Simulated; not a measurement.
# Zn2AgAu, PBEsol: a self-consistent calculation at fixed positions

Program: an electronic-structure code (development build), plane waves with its own PAW datasets. The cell is strained, with displaced atoms. It was generated, and needn't be a real material.

## Input

Lengths are in Å, energies in eV and positions fractional. Keys for the starting density, mixing and convergence are left out.

```yaml
crystal:
  lattice:
    - [0.037199, 3.03581, 2.992646]
    - [3.043742, 0.022178, 3.007667]
    - [3.094065, 3.101155, -0.028145]
  atoms:
    - { symbol: Zn, position: [0.262824, 0.288123, 0.199223] }
    - { symbol: Zn, position: [0.83966, 0.802345, 0.719226] }
    - { symbol: Ag, position: [0.997288, 0.072168, 0.946751] }
    - { symbol: Au, position: [0.484855, 0.510772, 0.445259] }
kpoints:
  mp_grid: { grid: [5, 5, 5], shift: [0.5, 0.0, 0.0] }
magnetization:
  spin_polarized: false
scf:
  occupations: { method: fermi_dirac }
  lower_state_search: "off"
hamiltonian:
  pseudopotentials: { kind: paw }
  xc: pbesol
basis:
  ecutwfc: 420
```

## Result

- Free energy: -27090.7903 eV per cell, -6772.6976 eV per atom (its zero depends on the PAW datasets)
- Energy extrapolated to zero smearing: -27090.7713 eV per cell
- Valence electrons: 62
- k-points at the start of the run: 63
- Spin: not polarised

Electrons near each atom are the smooth valence density's integral over a sphere (radii in Å: Zn 1.40, Ag 1.40, Au 1.40). The spheres may overlap, only waves up to 11 Å⁻¹ are summed, and the values aren't ionic charges.

| Atom | Electrons |
|---|---|
| Zn 1 | 11.65 |
| Zn 2 | 11.88 |
| Ag 3 | 18.41 |
| Au 4 | 18.21 |

Long-wave Fourier components of the smooth valence density, as its integral over the cell times exp(-iG·r), in electrons:

| h k l | d, Å | Re | Im |
|---|---|---|---|
| 0 0 1 | 3.566 | 1.83 | 0.41 |
| 1 1 1 | 3.522 | -4.31 | -4.07 |
| 0 1 0 | 3.489 | 0.14 | -5.43 |
| 1 0 0 | 3.466 | 4.92 | -2.40 |
| 1 0 1 | 3.056 | 6.53 | 10.6 |
| 0 1 1 | 3.049 | 7.18 | 2.20 |
| 1 1 0 | 3.014 | 9.90 | 4.26 |
| 1 1 2 | 2.190 | 27.6 | 6.27 |
| 0 1 -1 | 2.161 | 25.3 | -16.6 |
| 1 0 -1 | 2.148 | 27.3 | -12.0 |
| 1 2 1 | 2.139 | 25.1 | -9.77 |
| 2 1 1 | 2.131 | 24.5 | -4.18 |
| 1 -1 0 | 2.128 | 28.7 | 4.85 |
| 1 0 2 | 1.863 | -2.79 | -0.40 |

This state isn't known to be the ground state.
